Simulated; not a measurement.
# O12Ba4Mo2Co2, PBE +U: a self-consistent calculation at fixed positions

Program: an electronic-structure code (development build), plane waves with its own PAW datasets. The cell matches entry 4031513 of the Crystallography Open Database, at 1.028 times its volume per atom.

## Input

Lengths are in Å, energies in eV and positions fractional. Keys for the starting density, mixing and convergence are left out.

```yaml
crystal:
  lattice:
    - [4.08040168, 4.08040168, 8.16080337]
    - [8.16080337, 4.08040168, 4.08040168]
    - [4.08040168, 8.16080337, 4.08040168]
  atoms:
    - { symbol: O, position: [0.3693, 0.8921, 0.3693] }
    - { symbol: O, position: [0.8693, 0.3921, 0.8693] }
    - { symbol: O, position: [0.3693, 0.3693, 0.8921] }
    - { symbol: O, position: [0.8693, 0.8693, 0.3921] }
    - { symbol: O, position: [0.1307, 0.6079, 0.1307] }
    - { symbol: O, position: [0.6307, 0.1079, 0.6307] }
    - { symbol: O, position: [0.1307, 0.1307, 0.6079] }
    - { symbol: O, position: [0.6307, 0.6307, 0.1079] }
    - { symbol: O, position: [0.3921, 0.8693, 0.8693] }
    - { symbol: O, position: [0.8921, 0.3693, 0.3693] }
    - { symbol: O, position: [0.1079, 0.6307, 0.6307] }
    - { symbol: O, position: [0.6079, 0.1307, 0.1307] }
    - { symbol: Ba, position: [0.125, 0.125, 0.125] }
    - { symbol: Ba, position: [0.625, 0.625, 0.625] }
    - { symbol: Ba, position: [0.375, 0.375, 0.375] }
    - { symbol: Ba, position: [0.875, 0.875, 0.875] }
    - { symbol: Mo, position: [0.25, 0.25, 0.25] }
    - { symbol: Mo, position: [0.75, 0.75, 0.75] }
    - { symbol: Co, position: [0.0, 0.0, 0.0] }
    - { symbol: Co, position: [0.5, 0.5, 0.5] }
kpoints:
  mp_grid: { grid: [4, 4, 4], shift: [0.5, 0.5, 0.5] }
magnetization:
  spin_polarized: true
scf:
  occupations: { method: fermi_dirac, width: 0.0113 }
hamiltonian:
  pseudopotentials: { kind: paw }
  xc: pbe
  hubbard:
    projectors: all-electron-ortho-atomic
    sites:
      - { species: Co, l: d, u_eff: 1.69 }
      - { species: Mo, l: d, u_eff: 2.08 }
basis:
  ecutwfc: 420
```

## Result

- Free energy: -50780.2594 eV per cell, -2539.0130 eV per atom (its zero depends on the PAW datasets)
- Energy extrapolated to zero smearing: -50780.2594 eV per cell
- Valence electrons: 174
- k-points at the start of the run: 32 (the crystal's symmetry wasn't imposed)
- Spin: collinear
- Total spin moment of the cell: about 0.0 μB

Electrons near each atom are the smooth valence density's integral over a sphere (radii in Å: O 0.95, Ba 1.40, Mo 1.40, Co 1.39). The spheres may overlap, only waves up to 11 Å⁻¹ are summed, and the values aren't ionic charges. The spin moments are the program's own, from other spheres that don't overlap.

| Atom | Electrons | Spin moment, μB |
|---|---|---|
| O 1 | 5.69 | 0.04 |
| O 2 | 5.69 | -0.04 |
| O 3 | 5.69 | 0.04 |
| O 4 | 5.69 | -0.04 |
| O 5 | 5.69 | -0.04 |
| O 6 | 5.69 | 0.04 |
| O 7 | 5.69 | -0.04 |
| O 8 | 5.69 | 0.04 |
| O 9 | 5.69 | -0.04 |
| O 10 | 5.69 | 0.04 |
| O 11 | 5.69 | 0.04 |
| O 12 | 5.69 | -0.04 |
| Ba 13 | 7.38 | 0.00 |
| Ba 14 | 7.38 | 0.00 |
| Ba 15 | 7.38 | 0.00 |
| Ba 16 | 7.38 | 0.00 |
| Mo 17 | 13.50 | 0.00 |
| Mo 18 | 13.50 | 0.00 |
| Co 19 | 16.35 | -2.55 |
| Co 20 | 16.35 | 2.55 |

Long-wave Fourier components of the smooth valence density, as its integral over the cell times exp(-iG·r), in electrons:

| h k l | d, Å | Re | Im |
|---|---|---|---|
| 1 0 1 | 4.712 | 3.77 | 0.00 |
| 1 1 0 | 4.712 | 3.77 | 0.00 |
| 0 1 1 | 4.712 | 3.80 | 0.00 |
| 2 2 2 | 4.712 | 3.77 | 0.00 |
| 2 1 1 | 4.080 | 46.8 | 0.00 |
| 1 1 2 | 4.080 | 46.8 | 0.00 |
| 1 2 1 | 4.080 | 46.8 | 0.00 |
| 0 1 -1 | 2.885 | 34.1 | 0.00 |
| 1 0 -1 | 2.885 | 34.3 | 0.00 |
| 1 -1 0 | 2.885 | 34.3 | 0.00 |
| 3 2 3 | 2.885 | 34.1 | 0.00 |
| 2 3 3 | 2.885 | 34.3 | 0.00 |
| 3 3 2 | 2.885 | 34.1 | 0.00 |
| 0 0 2 | 2.461 | 11.5 | 0.00 |

This state isn't known to be the ground state.
